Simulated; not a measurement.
# Sn2Se2O6H2, PBE: a self-consistent calculation at fixed positions

Program: an electronic-structure code (development build), plane waves with its own PAW datasets. The cell is a known structure type with other elements put in, at an estimated volume. It was generated, and needn't be a real material.

## Input

Lengths are in Å, energies in eV and positions fractional. Keys for the starting density, mixing and convergence are left out.

```yaml
crystal:
  lattice:
    - [4.844656, 0.0, 4.16698]
    - [3.670754, -6.405311, 0.0]
    - [2.496851, 0.0, -4.16698]
  atoms:
    - { symbol: Sn, position: [0.75608, 0.27076, 0.82781] }
    - { symbol: Sn, position: [0.02684, 0.72924, 0.59857] }
    - { symbol: Se, position: [0.36444, 0.27832, 0.25664] }
    - { symbol: Se, position: [0.64276, 0.72168, 0.03496] }
    - { symbol: O, position: [0.5957, 0.1586, 0.1785] }
    - { symbol: O, position: [0.7543, 0.8414, 0.8371] }
    - { symbol: O, position: [0.1453, 0.4368, 0.9722] }
    - { symbol: O, position: [0.5821, 0.5632, 0.909] }
    - { symbol: O, position: [0.4087, 0.3864, 0.4878] }
    - { symbol: O, position: [0.7951, 0.6136, 0.3742] }
    - { symbol: H, position: [0.266069, 0.142695, 0.379475] }
    - { symbol: H, position: [0.408764, 0.857305, 0.02217] }
kpoints:
  mp_grid: { grid: [3, 3, 4], shift: [0.0, 0.0, 0.5] }
magnetization:
  spin_polarized: false
scf:
  occupations: { method: fermi_dirac }
  lower_state_search: "off"
hamiltonian:
  pseudopotentials: { kind: paw }
  xc: pbe
basis:
  ecutwfc: 420
```

## Result

- Free energy: -26409.3703 eV per cell, -2200.7809 eV per atom (its zero depends on the PAW datasets)
- Energy extrapolated to zero smearing: -26409.3072 eV per cell
- Valence electrons: 98
- k-points at the start of the run: 18
- Spin: not polarised

Electrons near each atom are the smooth valence density's integral over a sphere (radii in Å: Sn 1.40, Se 1.40, O 0.95, H 0.66). The spheres may overlap, only waves up to 11 Å⁻¹ are summed, and the values aren't ionic charges.

| Atom | Electrons |
|---|---|
| Sn 1 | 12.09 |
| Sn 2 | 12.09 |
| Se 3 | 18.53 |
| Se 4 | 18.53 |
| O 5 | 5.90 |
| O 6 | 5.90 |
| O 7 | 5.91 |
| O 8 | 5.91 |
| O 9 | 5.90 |
| O 10 | 5.90 |
| H 11 | 0.75 |
| H 12 | 0.75 |

Long-wave Fourier components of the smooth valence density, as its integral over the cell times exp(-iG·r), in electrons:

| h k l | d, Å | Re | Im |
|---|---|---|---|
| 0 1 0 | 6.405 | -19.8 | 0.00 |
| 1 0 0 | 5.652 | -15.5 | 17.9 |
| 1 1 0 | 5.652 | -15.5 | 17.9 |
| 0 0 1 | 4.484 | 14.2 | -1.57 |
| 0 1 1 | 4.484 | -14.2 | 1.57 |
| 1 2 0 | 3.534 | 18.3 | -10.5 |
| 1 -1 0 | 3.534 | 18.3 | -10.5 |
| 1 1 -1 | 3.493 | -10.1 | -35.0 |
| 1 -1 -1 | 3.493 | 10.1 | 35.0 |
| 0 2 0 | 3.203 | -33.4 | 0.00 |
| 0 1 -1 | 3.187 | 11.0 | 2.04 |
| 0 2 1 | 3.187 | -11.0 | 2.04 |
| 2 1 0 | 3.149 | 20.8 | 9.51 |
| 1 0 1 | 3.094 | -25.0 | 29.9 |

This state isn't known to be the ground state.
